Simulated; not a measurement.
# C2O2N4H8, r2SCAN: a self-consistent calculation at fixed positions

Program: an electronic-structure code (development build), plane waves with its own PAW datasets. The cell matches entry 2019369 of the Crystallography Open Database, at 1.003 times its volume per atom.

## Input

Lengths are in Å, energies in eV and positions fractional. Keys for the starting density, mixing and convergence are left out.

```yaml
crystal:
  lattice:
    - [5.58347185, 0.0, 0.0]
    - [0.0, 5.58347185, 0.0]
    - [0.0, 0.0, 4.69059683]
  atoms:
    - { symbol: C, position: [0.0, 0.5, 0.32821] }
    - { symbol: C, position: [0.5, 0.0, 0.67179] }
    - { symbol: O, position: [0.0, 0.5, 0.59634] }
    - { symbol: O, position: [0.5, 0.0, 0.40366] }
    - { symbol: "N", position: [0.14468, 0.64468, 0.17901] }
    - { symbol: "N", position: [0.64468, 0.85532, 0.82099] }
    - { symbol: "N", position: [0.85532, 0.35532, 0.17901] }
    - { symbol: "N", position: [0.35532, 0.14468, 0.82099] }
    - { symbol: H, position: [0.2557, 0.7557, 0.2841] }
    - { symbol: H, position: [0.7557, 0.7443, 0.7159] }
    - { symbol: H, position: [0.7443, 0.2443, 0.2841] }
    - { symbol: H, position: [0.2443, 0.2557, 0.7159] }
    - { symbol: H, position: [0.1431, 0.6431, 0.9652] }
    - { symbol: H, position: [0.6431, 0.8569, 0.0348] }
    - { symbol: H, position: [0.8569, 0.3569, 0.9652] }
    - { symbol: H, position: [0.3569, 0.1431, 0.0348] }
kpoints:
  mp_grid: { grid: [3, 3, 4], shift: [0.5, 0.5, 0.5] }
magnetization:
  spin_polarized: false
scf:
  occupations: { method: fermi_dirac }
  lower_state_search: "off"
hamiltonian:
  pseudopotentials: { kind: paw }
  xc: r2scan
total_charge: 2
basis:
  ecutwfc: 500
```

## Result

- Free energy: -3309.3585 eV per cell, -206.8349 eV per atom (its zero depends on the PAW datasets)
- Energy extrapolated to zero smearing: -3309.1888 eV per cell
- Valence electrons: 46
- k-points at the start of the run: 6
- Spin: not polarised

Electrons near each atom are the smooth valence density's integral over a sphere (radii in Å: C 1.06, O 0.95, N 1.02, H 0.66). The spheres may overlap, only waves up to 11 Å⁻¹ are summed, and the values aren't ionic charges.

| Atom | Electrons |
|---|---|
| C 1 | 5.56 |
| C 2 | 5.56 |
| O 3 | 5.89 |
| O 4 | 5.89 |
| N 5 | 5.51 |
| N 6 | 5.51 |
| N 7 | 5.51 |
| N 8 | 5.51 |
| H 9 | 0.94 |
| H 10 | 0.94 |
| H 11 | 0.94 |
| H 12 | 0.94 |
| H 13 | 0.95 |
| H 14 | 0.95 |
| H 15 | 0.95 |
| H 16 | 0.95 |

Long-wave Fourier components of the smooth valence density, as its integral over the cell times exp(-iG·r), in electrons:

| h k l | d, Å | Re | Im |
|---|---|---|---|
| 0 0 1 | 4.691 | -1.99 | 0.00 |
| 1 1 0 | 3.948 | -22.2 | 0.00 |
| 1 -1 0 | 3.948 | -22.2 | 0.00 |
| 0 1 1 | 3.591 | 0.00 | 6.71 |
| 0 1 -1 | 3.591 | 0.00 | -6.71 |
| 1 0 1 | 3.591 | 0.00 | -6.71 |
| 1 0 -1 | 3.591 | 0.00 | 6.71 |
| 1 1 1 | 3.021 | 6.24 | -9.48 |
| 1 1 -1 | 3.021 | 6.24 | 9.48 |
| 1 -1 1 | 3.021 | 6.24 | 9.48 |
| 1 -1 -1 | 3.021 | 6.24 | -9.48 |
| 0 2 0 | 2.792 | 6.74 | 0.00 |
| 2 0 0 | 2.792 | 6.74 | 0.00 |
| 1 2 0 | 2.497 | -10.1 | 0.00 |

This state isn't known to be the ground state.
